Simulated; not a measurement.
# FeBr2, revPBE0: a self-consistent calculation at fixed positions

Program: an electronic-structure code (development build), plane waves with its own PAW datasets. The cell is a known structure type with other elements put in, at an estimated volume. It was generated, and needn't be a real material.

## Input

Lengths are in Å, energies in eV and positions fractional. Keys for the starting density, mixing and convergence are left out.

```yaml
crystal:
  lattice:
    - [3.794809, 0.0, 0.0]
    - [-1.897404, 3.286406, 0.0]
    - [-1.897404, 1.095469, 6.197796]
  atoms:
    - { symbol: Fe, position: [0.0, 0.0, 0.0] }
    - { symbol: Br, position: [0.25, 0.75, 0.75] }
    - { symbol: Br, position: [0.75, 0.25, 0.25] }
kpoints:
  mp_grid: { grid: [3, 3, 2], shift: [0, 0, 0] }
magnetization:
  spin_polarized: false
scf:
  occupations: { method: fermi_dirac }
hamiltonian:
  pseudopotentials: { kind: paw }
  xc: revpbe0
basis:
  ecutwfc: 420
```

## Result

The hybrid ran on the mesh above. Its free energy and density were then corrected to a 6×6×3 mesh, by adding the change that a revPBE run showed between the two meshes.

- Free energy: -10058.9857 eV per cell, -3352.9952 eV per atom (its zero depends on the PAW datasets)
- Valence electrons: 30
- k-points at the start of the run: 8
- Spin: not polarised

Electrons near each atom are the smooth valence density's integral over a sphere (radii in Å: Fe 1.40, Br 1.40). The spheres may overlap, only waves up to 11 Å⁻¹ are summed, and the values aren't ionic charges.

| Atom | Electrons |
|---|---|
| Fe 1 | 15.01 |
| Br 2 | 6.09 |
| Br 3 | 6.09 |

Long-wave Fourier components of the smooth valence density, as the integral over the cell of the density times exp(-iG·r), in electrons:

| h k l | d, Å | Re | Im |
|---|---|---|---|
| 0 0 1 | 6.198 | 14.5 | 0.00 |
| 1 0 0 | 3.236 | 11.8 | 0.00 |
| 1 -1 -1 | 3.236 | 11.8 | 0.00 |
| 0 1 0 | 3.236 | 11.8 | 0.00 |
| 0 0 2 | 3.099 | 5.54 | 0.00 |
| 1 0 -1 | 3.099 | 5.50 | 0.00 |
| 1 -1 0 | 3.099 | 5.50 | 0.00 |
| 0 1 1 | 3.099 | 5.50 | 0.00 |
| 1 0 1 | 2.683 | 15.1 | 0.00 |
| 0 1 -1 | 2.683 | 15.1 | 0.00 |
| 1 -1 -2 | 2.683 | 15.1 | 0.00 |
| 0 1 2 | 2.463 | 9.98 | 0.00 |
| 1 -1 1 | 2.463 | 9.98 | 0.00 |
| 1 0 -2 | 2.463 | 9.98 | 0.00 |

This state isn't known to be the ground state. Spin polarisation was switched off, and a magnetic state may lie much lower.
